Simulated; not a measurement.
# Ni2Ti4O8, PBE +U: a self-consistent calculation at fixed positions

Program: an electronic-structure code (development build), plane waves with its own PAW datasets. The cell is a known structure type with other elements put in, at an estimated volume. It was generated, and needn't be a real material.

## Input

Lengths are in Å, energies in eV and positions fractional. Keys for the starting density, mixing and convergence are left out.

```yaml
crystal:
  lattice:
    - [0.0, 4.2136039, 4.2136039]
    - [4.2136039, 0.0, 4.2136039]
    - [4.2136039, 4.2136039, 0.0]
  atoms:
    - { symbol: Ni, position: [0.125, 0.125, 0.125], spin: 2.0 }
    - { symbol: Ni, position: [0.875, 0.875, 0.875], spin: 2.0 }
    - { symbol: Ti, position: [0.5, 0.5, 0.5], spin: 1.0 }
    - { symbol: Ti, position: [0.0, 0.5, 0.5], spin: 1.0 }
    - { symbol: Ti, position: [0.5, 0.5, 0.0], spin: 1.0 }
    - { symbol: Ti, position: [0.5, 0.0, 0.5], spin: 1.0 }
    - { symbol: O, position: [0.26265, 0.26265, 0.26265] }
    - { symbol: O, position: [0.28795, 0.73735, 0.73735] }
    - { symbol: O, position: [0.26265, 0.26265, 0.71205] }
    - { symbol: O, position: [0.73735, 0.28795, 0.73735] }
    - { symbol: O, position: [0.71205, 0.26265, 0.26265] }
    - { symbol: O, position: [0.73735, 0.73735, 0.73735] }
    - { symbol: O, position: [0.26265, 0.71205, 0.26265] }
    - { symbol: O, position: [0.73735, 0.73735, 0.28795] }
kpoints:
  mp_grid: { grid: [4, 4, 4], shift: [0.0, 0.0, 0.0] }
magnetization:
  spin_polarized: true
scf:
  occupations: { method: fermi_dirac, width: 0.135 }
hamiltonian:
  pseudopotentials: { kind: paw }
  xc: pbe
  hubbard:
    projectors: atomic
    sites:
      - { species: Ni, l: d, u_eff: 1.24 }
      - { species: Ti, l: d, u_eff: 2.6 }
basis:
  ecutwfc: 420
```

## Result

- Free energy: -26217.3397 eV per cell, -1872.6671 eV per atom (its zero depends on the PAW datasets)
- Energy extrapolated to zero smearing: -26217.1267 eV per cell
- Valence electrons: 132
- k-points at the start of the run: 36 (the crystal's symmetry wasn't imposed)
- Spin: collinear
- Total spin moment of the cell: about -0.1 μB

Electrons near each atom are the smooth valence density's integral over a sphere (radii in Å: Ni 1.38, Ti 1.40, O 0.95). The spheres may overlap, only waves up to 11 Å⁻¹ are summed, and the values aren't ionic charges. The spin moments are the program's own, from other spheres that don't overlap.

| Atom | Electrons | Spin moment, μB |
|---|---|---|
| Ni 1 | 17.69 | -1.02 |
| Ni 2 | 17.69 | -1.02 |
| Ti 3 | 11.77 | 0.44 |
| Ti 4 | 11.77 | 0.44 |
| Ti 5 | 11.77 | 0.44 |
| Ti 6 | 11.76 | 0.43 |
| O 7 | 5.78 | -0.05 |
| O 8 | 5.78 | -0.05 |
| O 9 | 5.78 | -0.05 |
| O 10 | 5.78 | -0.06 |
| O 11 | 5.78 | -0.05 |
| O 12 | 5.78 | -0.05 |
| O 13 | 5.78 | -0.06 |
| O 14 | 5.78 | -0.05 |

Long-wave Fourier components of the smooth valence density, as its integral over the cell times exp(-iG·r), in electrons:

| h k l | d, Å | Re | Im |
|---|---|---|---|
| 0 0 1 | 4.865 | -1.66 | 0.00 |
| 0 1 0 | 4.865 | -1.60 | 0.00 |
| 1 0 0 | 4.865 | -1.66 | 0.00 |
| 1 1 1 | 4.865 | 1.66 | 0.00 |
| 0 1 1 | 4.214 | 0.04 | 0.00 |
| 1 0 1 | 4.214 | -0.04 | 0.00 |
| 1 1 0 | 4.214 | 0.04 | 0.00 |
| 0 1 -1 | 2.979 | 28.1 | 0.00 |
| 1 0 -1 | 2.979 | 28.0 | 0.00 |
| 1 1 2 | 2.979 | -28.0 | 0.00 |
| 1 2 1 | 2.979 | -28.1 | 0.00 |
| 1 -1 0 | 2.979 | 28.1 | 0.00 |
| 2 1 1 | 2.979 | -28.0 | 0.00 |
| 0 1 2 | 2.541 | -28.8 | 0.00 |

This state isn't known to be the ground state.
